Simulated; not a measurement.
# CdSnNa2S4, HSE06: a self-consistent calculation at fixed positions

Program: an electronic-structure code (development build), plane waves with its own PAW datasets. The cell is strained, with displaced atoms. It was generated, and needn't be a real material.

## Input

Lengths are in Å, energies in eV and positions fractional. Keys for the starting density, mixing and convergence are left out.

```yaml
crystal:
  lattice:
    - [4.59894, 4.624238, 0.014706]
    - [4.573513, -4.599187, -0.04415]
    - [4.608075, -0.016666, -4.625508]
  atoms:
    - { symbol: Cd, position: [0.006451, 0.98155, 0.504914] }
    - { symbol: Sn, position: [0.25956, 0.754797, 0.978505] }
    - { symbol: Na, position: [0.773666, 0.181394, 0.030472] }
    - { symbol: Na, position: [0.552257, 0.493905, 0.47962] }
    - { symbol: S, position: [0.606718, 0.856374, 0.982706] }
    - { symbol: S, position: [0.148376, 0.366199, 0.037996] }
    - { symbol: S, position: [0.34111, 0.070101, 0.567055] }
    - { symbol: S, position: [0.908457, 0.655981, 0.440754] }
kpoints:
  mp_grid: { grid: [2, 2, 3], shift: [0, 0, 0] }
magnetization:
  spin_polarized: false
scf:
  occupations: { method: fermi_dirac }
hamiltonian:
  pseudopotentials: { kind: paw }
  xc: hse06
basis:
  ecutwfc: 420
```

## Result

The hybrid ran on the mesh above. Its free energy and density were then corrected to a 4×4×4 mesh, by adding the change that a PBE run showed between the two meshes.

- Free energy: -20876.0290 eV per cell, -2609.5036 eV per atom (its zero depends on the PAW datasets)
- Valence electrons: 76
- k-points at the start of the run: 8
- Spin: not polarised

Electrons near each atom are the smooth valence density's integral over a sphere (radii in Å: Cd 1.40, Sn 1.40, Na 1.40, S 1.32). The spheres may overlap, only waves up to 11 Å⁻¹ are summed, and the values aren't ionic charges.

| Atom | Electrons |
|---|---|
| Cd 1 | 18.81 |
| Sn 2 | 12.55 |
| Na 3 | 8.26 |
| Na 4 | 8.43 |
| S 5 | 5.43 |
| S 6 | 5.42 |
| S 7 | 5.56 |
| S 8 | 5.41 |

Long-wave Fourier components of the smooth valence density, as the integral over the cell of the density times exp(-iG·r), in electrons:

| h k l | d, Å | Re | Im |
|---|---|---|---|
| 0 1 1 | 5.342 | -9.26 | 5.62 |
| 1 0 0 | 5.333 | 10.8 | -3.86 |
| 1 0 1 | 5.316 | -6.98 | -7.28 |
| 0 1 0 | 5.269 | 14.2 | 7.86 |
| 1 -1 0 | 4.611 | 6.68 | -0.84 |
| 0 0 1 | 4.610 | -5.62 | -0.86 |
| 1 1 1 | 4.586 | -5.52 | 2.07 |
| 1 -1 -1 | 3.281 | -34.6 | 21.1 |
| 1 1 2 | 3.264 | 25.1 | 0.96 |
| 2 0 1 | 3.261 | -35.3 | -3.53 |
| 0 2 1 | 3.243 | -35.9 | 2.74 |
| 1 -1 1 | 3.240 | -32.4 | 19.3 |
| 1 1 0 | 3.239 | 24.4 | -0.60 |
| 0 1 2 | 2.793 | 2.20 | -0.68 |

This state isn't known to be the ground state.
